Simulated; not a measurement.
# CdCrF6, r2SCAN: a self-consistent calculation at fixed positions

Program: an electronic-structure code (development build), plane waves with its own PAW datasets. The cell is strained, with displaced atoms. It was generated, and needn't be a real material.

## Input

Lengths are in Å, energies in eV and positions fractional. Keys for the starting density, mixing and convergence are left out.

```yaml
crystal:
  lattice:
    - [2.567509, 4.465051, -0.030192]
    - [-2.691128, 4.536423, -0.006125]
    - [0.019239, -3.01963, 4.785705]
  atoms:
    - { symbol: Cd, position: [0.490187, 0.502931, 0.49441] }
    - { symbol: Cr, position: [0.978245, 0.998004, 0.983019] }
    - { symbol: F, position: [0.178888, 0.679735, 0.7614] }
    - { symbol: F, position: [0.908972, 0.240386, 0.789039] }
    - { symbol: F, position: [0.605174, 0.929438, 0.739434] }
    - { symbol: F, position: [0.785777, 0.346242, 0.206666] }
    - { symbol: F, position: [0.067253, 0.787927, 0.237706] }
    - { symbol: F, position: [0.387549, 0.097954, 0.255152] }
kpoints:
  mp_grid: { grid: [4, 4, 4], shift: [0.0, 0.0, 0.0] }
magnetization:
  spin_polarized: false
scf:
  occupations: { method: tetrahedron }
  lower_state_search: "off"
hamiltonian:
  pseudopotentials: { kind: paw }
  xc: r2scan
basis:
  ecutwfc: 500
```

## Result

- Free energy: -16510.8969 eV per cell, -2063.8621 eV per atom (its zero depends on the PAW datasets)
- Valence electrons: 76
- k-points at the start of the run: 36
- Spin: not polarised

Electrons near each atom are the smooth valence density's integral over a sphere (radii in Å: Cd 1.40, Cr 1.40, F 0.96). The spheres may overlap, only waves up to 11 Å⁻¹ are summed, and the values aren't ionic charges.

| Atom | Electrons |
|---|---|
| Cd 1 | 18.54 |
| Cr 2 | 14.75 |
| F 3 | 6.75 |
| F 4 | 6.72 |
| F 5 | 6.72 |
| F 6 | 6.73 |
| F 7 | 6.70 |
| F 8 | 6.70 |

Long-wave Fourier components of the smooth valence density, as its integral over the cell times exp(-iG·r), in electrons:

| h k l | d, Å | Re | Im |
|---|---|---|---|
| 0 0 1 | 4.773 | -1.71 | 0.56 |
| 0 1 0 | 4.380 | 1.40 | -0.20 |
| 1 1 -1 | 4.303 | -0.61 | -1.28 |
| 1 0 0 | 4.266 | 0.14 | 1.54 |
| 0 1 -1 | 3.860 | 28.6 | -3.98 |
| 1 0 -1 | 3.822 | 30.5 | 1.82 |
| 1 1 0 | 3.796 | 28.4 | 3.07 |
| 0 1 1 | 2.829 | 16.4 | -0.35 |
| 1 1 -2 | 2.813 | 19.4 | -2.60 |
| 1 0 1 | 2.782 | 21.5 | 5.29 |
| 1 2 -1 | 2.636 | 9.28 | 0.97 |
| 1 -1 0 | 2.628 | 3.86 | -0.84 |
| 2 1 -1 | 2.575 | 7.79 | 2.32 |
| 1 0 -2 | 2.427 | -9.20 | -1.61 |

This state isn't known to be the ground state.
